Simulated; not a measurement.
# Ni4Sm4Pb2, PBE: a self-consistent calculation at fixed positions

Program: an electronic-structure code (development build), plane waves with its own PAW datasets. The cell is a known structure type with other elements put in, at an estimated volume. It was generated, and needn't be a real material.

## Input

Lengths are in Å, energies in eV and positions fractional. Keys for the starting density, mixing and convergence are left out.

```yaml
crystal:
  lattice:
    - [7.56195213, 0.0, 0.0]
    - [0.0, 7.56195213, 0.0]
    - [0.0, 0.0, 3.6395847]
  atoms:
    - { symbol: Ni, position: [0.3745, 0.8745, 0.0], spin: 2.0 }
    - { symbol: Ni, position: [0.1255, 0.3745, 0.0], spin: 2.0 }
    - { symbol: Ni, position: [0.6255, 0.1255, 0.0], spin: 2.0 }
    - { symbol: Ni, position: [0.8745, 0.6255, 0.0], spin: 2.0 }
    - { symbol: Sm, position: [0.176, 0.676, 0.5], spin: 5.0 }
    - { symbol: Sm, position: [0.324, 0.176, 0.5], spin: 5.0 }
    - { symbol: Sm, position: [0.824, 0.324, 0.5], spin: 5.0 }
    - { symbol: Sm, position: [0.676, 0.824, 0.5], spin: 5.0 }
    - { symbol: Pb, position: [0.0, 0.0, 0.0] }
    - { symbol: Pb, position: [0.5, 0.5, 0.0] }
kpoints:
  mp_grid: { grid: [3, 3, 5], shift: [0.5, 0.5, 0.5] }
magnetization:
  spin_polarized: true
scf:
  occupations: { method: methfessel_paxton, width: 0.0158 }
hamiltonian:
  pseudopotentials: { kind: paw }
  xc: pbe
basis:
  ecutwfc: 420
```

## Result

- Free energy: -80152.3870 eV per cell, -8015.2387 eV per atom (its zero depends on the PAW datasets)
- Energy extrapolated to zero smearing: -80152.3872 eV per cell
- Valence electrons: 164
- k-points at the start of the run: 23 (the crystal's symmetry wasn't imposed)
- Spin: collinear
- Total spin moment of the cell: about 21.6 μB

Electrons near each atom are the smooth valence density's integral over a sphere (radii in Å: Ni 1.38, Sm 1.40, Pb 1.40). The spheres may overlap, only waves up to 11 Å⁻¹ are summed, and the values aren't ionic charges. The spin moments are the program's own, from other spheres that don't overlap.

| Atom | Electrons | Spin moment, μB |
|---|---|---|
| Ni 1 | 17.59 | -0.27 |
| Ni 2 | 17.59 | -0.28 |
| Ni 3 | 17.59 | -0.28 |
| Ni 4 | 17.59 | -0.28 |
| Sm 5 | 13.85 | 5.42 |
| Sm 6 | 13.85 | 5.42 |
| Sm 7 | 13.85 | 5.42 |
| Sm 8 | 13.85 | 5.42 |
| Pb 9 | 12.18 | -0.04 |
| Pb 10 | 12.18 | -0.04 |

Long-wave Fourier components of the smooth valence density, as the integral over the cell of the density times exp(-iG·r), in electrons:

| h k l | d, Å | Re | Im |
|---|---|---|---|
| 1 1 0 | 5.347 | -20.4 | 0.00 |
| 1 -1 0 | 5.347 | -20.4 | 0.01 |
| 0 2 0 | 3.781 | -7.19 | 0.00 |
| 2 0 0 | 3.781 | -7.19 | 0.00 |
| 0 0 1 | 3.640 | 36.1 | 0.00 |
| 1 2 0 | 3.382 | 13.0 | -0.01 |
| 1 -2 0 | 3.382 | -13.0 | -0.01 |
| 2 1 0 | 3.382 | -13.0 | -0.01 |
| 2 -1 0 | 3.382 | 13.0 | 0.00 |
| 1 1 1 | 3.009 | -5.09 | 0.00 |
| 1 1 -1 | 3.009 | -5.09 | 0.00 |
| 1 -1 1 | 3.009 | -5.08 | 0.00 |
| 1 -1 -1 | 3.009 | -5.08 | 0.00 |
| 2 2 0 | 2.674 | 24.2 | 0.00 |

This state isn't known to be the ground state. An open f shell has many self-consistent states, and a run often ends in a higher one.
